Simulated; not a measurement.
# Ge3Er3Ag3, PBE +U: a self-consistent calculation at fixed positions

Program: an electronic-structure code (development build), plane waves with its own PAW datasets. The cell is a known structure type with other elements put in, then strained and with its atoms displaced. It was generated, and needn't be a real material.

## Input

Lengths are in Å, energies in eV and positions fractional. Keys for the starting density, mixing and convergence are left out.

```yaml
crystal:
  lattice:
    - [7.345815, 0.032683, 0.021165]
    - [-3.644603, 6.333082, 0.084677]
    - [0.012421, 0.064551, 4.195173]
  atoms:
    - { symbol: Ge, position: [0.031967, 0.014152, 0.060951], spin: 0.0 }
    - { symbol: Er, position: [0.586207, 0.980351, 0.000951], spin: 3.0 }
    - { symbol: Er, position: [0.388233, 0.389944, 0.003928], spin: -3.0 }
    - { symbol: Er, position: [0.999458, 0.588161, 0.029984], spin: 3.0 }
    - { symbol: Ge, position: [0.321801, 0.647829, 0.521913], spin: 0.0 }
    - { symbol: Ge, position: [0.665003, 0.334475, 0.478196], spin: 0.0 }
    - { symbol: Ag, position: [0.254744, 0.00519, 0.521733], spin: 0.0 }
    - { symbol: Ag, position: [0.773784, 0.774589, 0.515803], spin: 0.0 }
    - { symbol: Ag, position: [0.033908, 0.272252, 0.518492], spin: 0.0 }
kpoints:
  mp_grid: { grid: [3, 3, 4], shift: [0.5, 0.0, 0.5] }
magnetization:
  spin_polarized: true
scf:
  occupations: { method: fermi_dirac }
hamiltonian:
  pseudopotentials: { kind: paw }
  xc: pbe
  hubbard:
    projectors: all-electron-ortho-atomic
    sites: [{ species: Er, l: f, u_eff: 7.44 }]
basis:
  ecutwfc: 420
```

## Result

- Free energy: -71920.7694 eV per cell, -7991.1966 eV per atom (its zero depends on the PAW datasets)
- Energy extrapolated to zero smearing: -71920.7495 eV per cell
- Valence electrons: 165
- k-points at the start of the run: 18
- Spin: collinear
- Total spin moment of the cell: about 3.0 μB

Electrons near each atom are the smooth valence density's integral over a sphere (radii in Å: Ge 1.40, Er 1.40, Ag 1.40). The spheres may overlap, only waves up to 11 Å⁻¹ are summed, and the values aren't ionic charges. The spin moments are the program's own, from other spheres that don't overlap.

| Atom | Electrons | Spin moment, μB |
|---|---|---|
| Ge 1 | 13.10 | -0.01 |
| Er 2 | 19.69 | 3.04 |
| Er 3 | 19.83 | -3.03 |
| Er 4 | 19.74 | 3.03 |
| Ge 5 | 13.08 | -0.01 |
| Ge 6 | 12.95 | -0.01 |
| Ag 7 | 18.12 | 0.00 |
| Ag 8 | 18.04 | 0.00 |
| Ag 9 | 18.16 | 0.00 |

Long-wave Fourier components of the smooth valence density, as its integral over the cell times exp(-iG·r), in electrons:

| h k l | d, Å | Re | Im |
|---|---|---|---|
| 1 0 0 | 6.382 | 7.17 | -9.36 |
| 0 1 0 | 6.347 | 3.72 | -2.30 |
| 1 -1 0 | 6.334 | 6.72 | 0.70 |
| 0 0 1 | 4.194 | -6.29 | -2.63 |
| 1 1 0 | 3.680 | -13.4 | 6.36 |
| 2 -1 0 | 3.673 | 3.61 | -8.58 |
| 1 -2 0 | 3.653 | 4.07 | 4.82 |
| 0 1 1 | 3.549 | -3.59 | 0.78 |
| 1 0 1 | 3.538 | -3.31 | -5.20 |
| 1 -1 -1 | 3.513 | -0.83 | 0.58 |
| 1 -1 1 | 3.480 | -9.22 | 0.21 |
| 1 0 -1 | 3.473 | -8.15 | 4.01 |
| 0 1 -1 | 3.451 | -1.21 | -0.32 |
| 2 0 0 | 3.191 | 8.56 | -3.97 |

This state isn't known to be the ground state. An open f shell has many self-consistent states, and a run often ends in a higher one.
